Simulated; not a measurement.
# Tm2Sb2, PBE +U: a self-consistent calculation at fixed positions

Program: an electronic-structure code (development build), plane waves with its own PAW datasets. The cell is a known structure type with other elements put in, at an estimated volume. It was generated, and needn't be a real material.

## Input

Lengths are in Å, energies in eV and positions fractional. Keys for the starting density, mixing and convergence are left out.

```yaml
crystal:
  lattice:
    - [6.2453006, 3.1226503, 3.1226503]
    - [3.1226503, 6.2453006, 3.1226503]
    - [3.1226503, 3.1226503, 6.2453006]
  atoms:
    - { symbol: Tm, position: [0.0, 0.0, 0.0], spin: 2.0 }
    - { symbol: Tm, position: [0.5, 0.5, 0.5], spin: -2.0 }
    - { symbol: Sb, position: [0.25, 0.25, 0.25] }
    - { symbol: Sb, position: [0.75, 0.75, 0.75] }
kpoints:
  mp_grid: { grid: [5, 5, 5], shift: [0.0, 0.0, 0.0] }
magnetization:
  spin_polarized: true
scf:
  occupations: { method: fermi_dirac }
hamiltonian:
  pseudopotentials: { kind: paw }
  xc: pbe
  hubbard:
    projectors: all-electron-ortho-atomic
    sites: [{ species: Tm, l: f, u_eff: 7.45 }]
basis:
  ecutwfc: 420
```

## Result

- Free energy: -38793.8941 eV per cell, -9698.4735 eV per atom (its zero depends on the PAW datasets)
- Energy extrapolated to zero smearing: -38793.8559 eV per cell
- Valence electrons: 76
- k-points at the start of the run: 63 (the crystal's symmetry wasn't imposed)
- Spin: collinear
- Total spin moment of the cell: about 0.9 μB

Electrons near each atom are the smooth valence density's integral over a sphere (radii in Å: Tm 1.40, Sb 1.40). The spheres may overlap, only waves up to 11 Å⁻¹ are summed, and the values aren't ionic charges. The spin moments are the program's own, from other spheres that don't overlap.

| Atom | Electrons | Spin moment, μB |
|---|---|---|
| Tm 1 | 20.59 | 1.99 |
| Tm 2 | 20.93 | -1.04 |
| Sb 3 | 13.26 | -0.02 |
| Sb 4 | 13.26 | -0.02 |

Long-wave Fourier components of the smooth valence density, as its integral over the cell times exp(-iG·r), in electrons:

| h k l | d, Å | Re | Im |
|---|---|---|---|
| 1 1 1 | 7.212 | -0.12 | 0.00 |
| 1 0 0 | 3.766 | -0.31 | 0.00 |
| 0 0 1 | 3.766 | -0.31 | 0.00 |
| 0 1 0 | 3.766 | -0.31 | 0.00 |
| 0 1 1 | 3.606 | 14.0 | 0.00 |
| 1 0 1 | 3.606 | 14.0 | 0.00 |
| 1 1 0 | 3.606 | 14.0 | 0.00 |
| 2 2 2 | 3.606 | 14.0 | 0.00 |
| 2 1 1 | 3.123 | 50.4 | 0.00 |
| 1 1 2 | 3.123 | 50.4 | 0.00 |
| 1 2 1 | 3.123 | 50.4 | 0.00 |
| 2 2 1 | 2.865 | -0.38 | 0.00 |
| 1 2 2 | 2.865 | -0.38 | 0.00 |
| 2 1 2 | 2.865 | -0.38 | 0.00 |

A later search on this cell and these settings reached a state 30 meV per atom lower, so the state above isn't the ground state. An open f shell has many self-consistent states, and a run often ends in a higher one.
